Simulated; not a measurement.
# OsSe3, PBE: a self-consistent calculation at fixed positions

Program: an electronic-structure code (development build), plane waves with its own PAW datasets. The system is an isolated atom, molecule or cluster in a periodic box.

## Input

Lengths are in Å, energies in eV and positions fractional. Keys for the starting density, mixing and convergence are left out.

```yaml
crystal:
  lattice:
    - [14.29347, 0.0, 0.0]
    - [0.0, 14.857345, 0.0]
    - [0.0, 0.0, 13.762174]
  atoms:
    - { symbol: Os, position: [0.510681353, 0.49333006, 0.53403832] }
    - { symbol: Se, position: [0.469528586, 0.387587456, 0.405543708] }
    - { symbol: Se, position: [0.39046942, 0.624349913, 0.488408039] }
    - { symbol: Se, position: [0.60953058, 0.375650087, 0.594456292] }
kpoints:
  mp_grid: { grid: [1, 1, 1], shift: [0.0, 0.0, 0.0] }
magnetization:
  spin_polarized: false
scf:
  occupations: { method: gaussian, width: 0.1563 }
  lower_state_search: "off"
hamiltonian:
  pseudopotentials: { kind: paw }
  xc: pbe
basis:
  ecutwfc: 420
```

## Result

- Free energy: -27785.7410 eV per cell, -6946.4353 eV per atom (its zero depends on the PAW datasets)
- Energy extrapolated to zero smearing: -27785.6783 eV per cell
- Valence electrons: 64
- k-points at the start of the run: 1
- Spin: not polarised

Electrons near each atom are the smooth valence density's integral over a sphere (radii in Å: Os 1.40, Se 1.40). The spheres may overlap, only waves up to 11 Å⁻¹ are summed, and the values aren't ionic charges.

| Atom | Electrons |
|---|---|
| Os 1 | 14.37 |
| Se 2 | 14.73 |
| Se 3 | 14.64 |
| Se 4 | 14.80 |

Long-wave Fourier components of the smooth valence density, as its integral over the cell times exp(-iG·r), in electrons:

| h k l | d, Å | Re | Im |
|---|---|---|---|
| 0 1 0 | 14.857 | -49.8 | -10.8 |
| 1 0 0 | 14.293 | -55.1 | -1.98 |
| 0 0 1 | 13.762 | -56.7 | 2.15 |
| 1 1 0 | 10.301 | 55.3 | 11.6 |
| 1 -1 0 | 10.301 | 31.5 | -9.13 |
| 0 1 1 | 10.096 | 45.8 | 5.06 |
| 0 1 -1 | 10.096 | 42.9 | 8.95 |
| 1 0 1 | 9.914 | 40.8 | 2.58 |
| 1 0 -1 | 9.914 | 56.7 | 3.62 |
| 1 1 1 | 8.246 | -43.8 | -4.03 |
| 1 1 -1 | 8.246 | -55.1 | -14.3 |
| 1 -1 1 | 8.246 | -22.2 | 1.63 |
| 1 -1 -1 | 8.246 | -33.5 | 8.63 |
| 0 2 0 | 7.429 | 17.0 | 15.8 |

This state isn't known to be the ground state.
